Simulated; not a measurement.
# Ni8Tm2B2, PBE: a self-consistent calculation at fixed positions

Program: an electronic-structure code (development build), plane waves with its own PAW datasets. The cell is strained, with displaced atoms. It was generated, and needn't be a real material.

## Input

Lengths are in Å, energies in eV and positions fractional. Keys for the starting density, mixing and convergence are left out.

```yaml
crystal:
  lattice:
    - [5.033972, 0.004889, 0.030342]
    - [-2.512752, 4.358996, -0.009629]
    - [0.042313, 0.008924, 7.047755]
  atoms:
    - { symbol: Ni, position: [0.330736, 0.668084, 0.995669] }
    - { symbol: Ni, position: [0.660333, 0.328226, 0.003166] }
    - { symbol: Tm, position: [0.997399, 0.00132, 0.999433] }
    - { symbol: Ni, position: [0.496558, 0.006007, 0.295707] }
    - { symbol: Ni, position: [0.487319, 0.509109, 0.28877] }
    - { symbol: Ni, position: [0.9994, 0.485254, 0.284182] }
    - { symbol: Ni, position: [0.996884, 0.49518, 0.709971] }
    - { symbol: Ni, position: [0.499556, 0.488337, 0.720723] }
    - { symbol: Ni, position: [0.498558, 0.001818, 0.721567] }
    - { symbol: B, position: [0.324577, 0.662317, 0.502743] }
    - { symbol: B, position: [0.675455, 0.328761, 0.494119] }
    - { symbol: Tm, position: [0.995651, 0.995019, 0.497432] }
kpoints:
  mp_grid: { grid: [4, 4, 3], shift: [0.0, 0.0, 0.5] }
magnetization:
  spin_polarized: false
scf:
  occupations: { method: gaussian, width: 0.0128 }
  lower_state_search: "off"
hamiltonian:
  pseudopotentials: { kind: paw }
  xc: pbe
basis:
  ecutwfc: 420
```

## Result

- Free energy: -72856.3000 eV per cell, -6071.3583 eV per atom (its zero depends on the PAW datasets)
- Energy extrapolated to zero smearing: -72856.2945 eV per cell
- Valence electrons: 196
- k-points at the start of the run: 26
- Spin: not polarised

Electrons near each atom are the smooth valence density's integral over a sphere (radii in Å: Ni 1.38, Tm 1.40, B 1.15). The spheres may overlap, only waves up to 11 Å⁻¹ are summed, and the values aren't ionic charges.

| Atom | Electrons |
|---|---|
| Ni 1 | 17.65 |
| Ni 2 | 17.65 |
| Tm 3 | 20.92 |
| Ni 4 | 18.05 |
| Ni 5 | 17.99 |
| Ni 6 | 18.01 |
| Ni 7 | 18.03 |
| Ni 8 | 17.93 |
| Ni 9 | 17.96 |
| B 10 | 2.99 |
| B 11 | 3.00 |
| Tm 12 | 20.87 |

Long-wave Fourier components of the smooth valence density, as its integral over the cell times exp(-iG·r), in electrons:

| h k l | d, Å | Re | Im |
|---|---|---|---|
| 0 0 1 | 7.047 | 5.91 | 0.31 |
| 1 0 0 | 4.364 | -11.6 | -1.03 |
| 0 1 0 | 4.361 | -10.8 | -2.75 |
| 1 -1 0 | 4.356 | -12.0 | 1.54 |
| 1 0 1 | 3.729 | -8.10 | -1.28 |
| 1 -1 1 | 3.721 | -2.79 | -0.43 |
| 0 1 1 | 3.713 | -6.33 | -0.21 |
| 0 1 -1 | 3.704 | -6.17 | -0.24 |
| 1 0 -1 | 3.691 | -6.47 | 0.69 |
| 1 -1 -1 | 3.690 | -8.61 | 0.18 |
| 0 0 2 | 3.524 | -11.5 | 4.43 |
| 1 0 2 | 2.757 | 40.7 | -2.98 |
| 1 -1 2 | 2.752 | 36.0 | -0.69 |
| 0 1 2 | 2.744 | 38.7 | 4.82 |

This state isn't known to be the ground state.
